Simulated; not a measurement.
# RhNbSn, PBEsol with spin-orbit coupling: a self-consistent calculation at fixed positions

Program: an electronic-structure code (development build), plane waves with its own PAW datasets. The cell is a crystal's, with a point defect. It was generated, and needn't be a real material.

## Input

Lengths are in Å, energies in eV and positions fractional. Keys for the starting density, mixing and convergence are left out.

```yaml
crystal:
  lattice:
    - [-0.000526, 3.021211, 3.016591]
    - [3.019046, -0.00135, 3.017415]
    - [3.019333, 3.022323, -0.001637]
  atoms:
    - { symbol: Rh, position: [0.333501, 0.186135, 0.248413] }
    - { symbol: Nb, position: [0.036266, 0.999432, 0.002241] }
    - { symbol: Sn, position: [0.525792, 0.476831, 0.551683] }
kpoints:
  mp_grid: { grid: [5, 5, 5], shift: [0.0, 0.0, 0.0] }
magnetization:
  noncollinear: true
  spin_orbit: true
scf:
  occupations: { method: fermi_dirac }
hamiltonian:
  pseudopotentials: { kind: paw_fr }
  xc: pbesol
basis:
  ecutwfc: 420
```

## Result

- Free energy: -16789.6734 eV per cell, -5596.5578 eV per atom (its zero depends on the PAW datasets)
- Energy extrapolated to zero smearing: -16789.6719 eV per cell
- Valence electrons: 44
- k-points at the start of the run: 63
- Spin: spinor wavefunctions, with every site's spin moment under 0.01 μB

Electrons near each atom are the smooth valence density's integral over a sphere (radii in Å: Rh 1.40, Nb 1.40, Sn 1.40). The spheres may overlap, only waves up to 11 Å⁻¹ are summed, and the values aren't ionic charges.

| Atom | Electrons |
|---|---|
| Rh 1 | 16.86 |
| Nb 2 | 11.45 |
| Sn 3 | 12.71 |

Long-wave Fourier components of the smooth valence density, as the integral over the cell of the density times exp(-iG·r), in electrons:

| h k l | d, Å | Re | Im |
|---|---|---|---|
| 0 0 1 | 3.488 | -0.73 | -9.16 |
| 0 1 0 | 3.488 | 3.49 | -12.4 |
| 1 0 0 | 3.486 | -7.48 | -10.6 |
| 1 1 1 | 3.486 | 0.29 | 13.1 |
| 1 0 1 | 3.022 | 4.47 | -0.14 |
| 0 1 1 | 3.019 | 5.00 | -5.86 |
| 1 1 0 | 3.018 | 4.12 | -0.32 |
| 0 1 -1 | 2.136 | 16.0 | 5.41 |
| 1 -1 0 | 2.136 | 13.9 | -8.50 |
| 1 1 2 | 2.136 | 15.7 | -5.28 |
| 1 0 -1 | 2.135 | 15.9 | -3.68 |
| 2 1 1 | 2.135 | 14.5 | -8.93 |
| 1 2 1 | 2.134 | 16.6 | -0.01 |
| 1 0 2 | 1.823 | 2.57 | 7.38 |

This state isn't known to be the ground state.
